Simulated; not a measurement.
# S6P2Rb2, r2SCAN: a self-consistent calculation at fixed positions

Program: an electronic-structure code (development build), plane waves with its own PAW datasets. The cell is a known structure type with other elements put in, at an estimated volume, with no exact symmetry. It was generated, and needn't be a real material.

## Input

Lengths are in Å, energies in eV and positions fractional. Keys for the starting density, mixing and convergence are left out.

```yaml
crystal:
  lattice:
    - [-0.00592483, 7.27521025, 0.01758789]
    - [4.17442812, -3.62950614, 4.73157598]
    - [4.15635002, 3.62268764, -4.72088728]
  atoms:
    - { symbol: S, position: [0.493317, 0.296814, 0.306282] }
    - { symbol: S, position: [0.489851, 0.692874, 0.695785] }
    - { symbol: P, position: [0.335309, 0.331893, 0.661161] }
    - { symbol: P, position: [0.658246, 0.657037, 0.338531] }
    - { symbol: Rb, position: [0.000672, 0.733668, 0.729027] }
    - { symbol: Rb, position: [0.008048, 0.270359, 0.262287] }
    - { symbol: S, position: [0.46412, 0.215899, 0.782516] }
    - { symbol: S, position: [0.97849, 0.221665, 0.770725] }
    - { symbol: S, position: [0.532675, 0.784383, 0.225969] }
    - { symbol: S, position: [0.006445, 0.771816, 0.235194] }
kpoints:
  mp_grid: { grid: [3, 3, 3], shift: [0.0, 0.5, 0.0] }
magnetization:
  spin_polarized: false
scf:
  occupations: { method: methfessel_paxton, width: 0.0154 }
  lower_state_search: "off"
hamiltonian:
  pseudopotentials: { kind: paw }
  xc: r2scan
basis:
  ecutwfc: 500
```

## Result

- Free energy: -13516.5598 eV per cell, -1351.6560 eV per atom (its zero depends on the PAW datasets)
- Energy extrapolated to zero smearing: -13516.5598 eV per cell
- Valence electrons: 64
- k-points at the start of the run: 14
- Spin: not polarised

Electrons near each atom are the smooth valence density's integral over a sphere (radii in Å: S 1.32, P 1.39, Rb 1.40). The spheres may overlap, only waves up to 11 Å⁻¹ are summed, and the values aren't ionic charges.

| Atom | Electrons |
|---|---|
| S 1 | 5.32 |
| S 2 | 5.31 |
| P 3 | 4.98 |
| P 4 | 5.05 |
| Rb 5 | 7.45 |
| Rb 6 | 7.45 |
| S 7 | 5.29 |
| S 8 | 5.33 |
| S 9 | 5.30 |
| S 10 | 5.39 |

Long-wave Fourier components of the smooth valence density, as the integral over the cell of the density times exp(-iG·r), in electrons:

| h k l | d, Å | Re | Im |
|---|---|---|---|
| 0 1 0 | 6.263 | -5.04 | -0.18 |
| 0 0 1 | 6.247 | -5.96 | -0.08 |
| 1 0 0 | 5.783 | 0.83 | -0.59 |
| 1 -1 1 | 5.756 | 0.72 | -0.13 |
| 1 -1 0 | 5.484 | 9.41 | 0.04 |
| 1 0 1 | 5.475 | 9.20 | 0.31 |
| 0 1 -1 | 4.735 | 1.74 | -0.80 |
| 0 1 1 | 4.165 | 3.87 | -0.33 |
| 2 -1 1 | 3.638 | 7.13 | -0.05 |
| 1 1 0 | 3.591 | -2.38 | 0.22 |
| 1 0 -1 | 3.587 | -1.86 | 0.13 |
| 1 -2 1 | 3.580 | -0.75 | 0.02 |
| 1 -1 2 | 3.572 | -0.29 | -0.06 |
| 1 1 1 | 3.380 | -6.39 | 0.78 |

This state isn't known to be the ground state.
